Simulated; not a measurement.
# Te2Rb4O6, PBE with spin-orbit coupling: a self-consistent calculation at fixed positions

Program: an electronic-structure code (development build), plane waves with its own PAW datasets. The cell is strained, with displaced atoms. It was generated, and needn't be a real material.

## Input

Lengths are in Å, energies in eV and positions fractional. Keys for the starting density, mixing and convergence are left out.

```yaml
crystal:
  lattice:
    - [0.072603, 6.445092, 0.173326]
    - [5.818082, -3.159578, -0.05726]
    - [-0.039186, -0.200341, -7.206801]
  atoms:
    - { symbol: Te, position: [0.337363, 0.678242, 0.650552] }
    - { symbol: Te, position: [0.662274, 0.313521, 0.354538] }
    - { symbol: Rb, position: [0.670417, 0.326888, 0.876199] }
    - { symbol: Rb, position: [0.333132, 0.66884, 0.130282] }
    - { symbol: O, position: [0.765443, 0.524721, 0.542623] }
    - { symbol: O, position: [0.236697, 0.470271, 0.453917] }
    - { symbol: Rb, position: [0.995731, 0.993801, 0.499706] }
    - { symbol: Rb, position: [0.006334, 0.006321, 0.999121] }
    - { symbol: O, position: [0.186717, 0.80371, 0.782899] }
    - { symbol: O, position: [0.389206, 0.195806, 0.221653] }
    - { symbol: O, position: [0.802903, 0.180672, 0.217965] }
    - { symbol: O, position: [0.615838, 0.811109, 0.77697] }
kpoints:
  mp_grid: { grid: [3, 3, 3], shift: [0.5, 0.5, 0.5] }
magnetization:
  noncollinear: true
  spin_orbit: true
scf:
  occupations: { method: fermi_dirac }
hamiltonian:
  pseudopotentials: { kind: paw_fr }
  xc: pbe
basis:
  ecutwfc: 420
```

## Result

- Free energy: -30436.4511 eV per cell, -2536.3709 eV per atom (its zero depends on the PAW datasets)
- Energy extrapolated to zero smearing: -30436.3289 eV per cell
- Valence electrons: 104
- k-points at the start of the run: 14
- Spin: spinor wavefunctions, with every site's spin moment under 0.01 μB

Electrons near each atom are the smooth valence density's integral over a sphere (radii in Å: Te 1.40, Rb 1.40, O 0.95). The spheres may overlap, only waves up to 11 Å⁻¹ are summed, and the values aren't ionic charges.

| Atom | Electrons |
|---|---|
| Te 1 | 15.11 |
| Te 2 | 15.19 |
| Rb 3 | 7.48 |
| Rb 4 | 7.48 |
| O 5 | 5.68 |
| O 6 | 5.65 |
| Rb 7 | 7.49 |
| Rb 8 | 7.51 |
| O 9 | 5.69 |
| O 10 | 5.75 |
| O 11 | 5.69 |
| O 12 | 5.74 |

Long-wave Fourier components of the smooth valence density, as its integral over the cell times exp(-iG·r), in electrons:

| h k l | d, Å | Re | Im |
|---|---|---|---|
| 0 0 1 | 7.199 | -13.3 | -0.01 |
| 0 1 0 | 5.853 | -6.46 | -0.46 |
| 1 0 0 | 5.692 | -10.3 | 0.21 |
| 1 -1 0 | 5.590 | -11.9 | 0.64 |
| 1 0 -1 | 4.585 | -7.04 | -1.05 |
| 0 1 -1 | 4.563 | 44.2 | 0.45 |
| 0 1 1 | 4.520 | -16.8 | -0.61 |
| 1 -1 -1 | 4.509 | 9.92 | 0.16 |
| 1 0 1 | 4.354 | 10.3 | 0.03 |
| 1 -1 1 | 4.326 | -6.47 | 0.08 |
| 0 0 2 | 3.599 | -6.12 | 0.45 |
| 1 1 0 | 3.369 | 37.7 | 1.65 |
| 1 -2 0 | 3.305 | 36.7 | -0.52 |
| 2 -1 0 | 3.218 | 30.5 | -1.25 |

A later search on this cell and these settings reached a state 4.3 meV per atom lower, so the state above isn't the ground state.
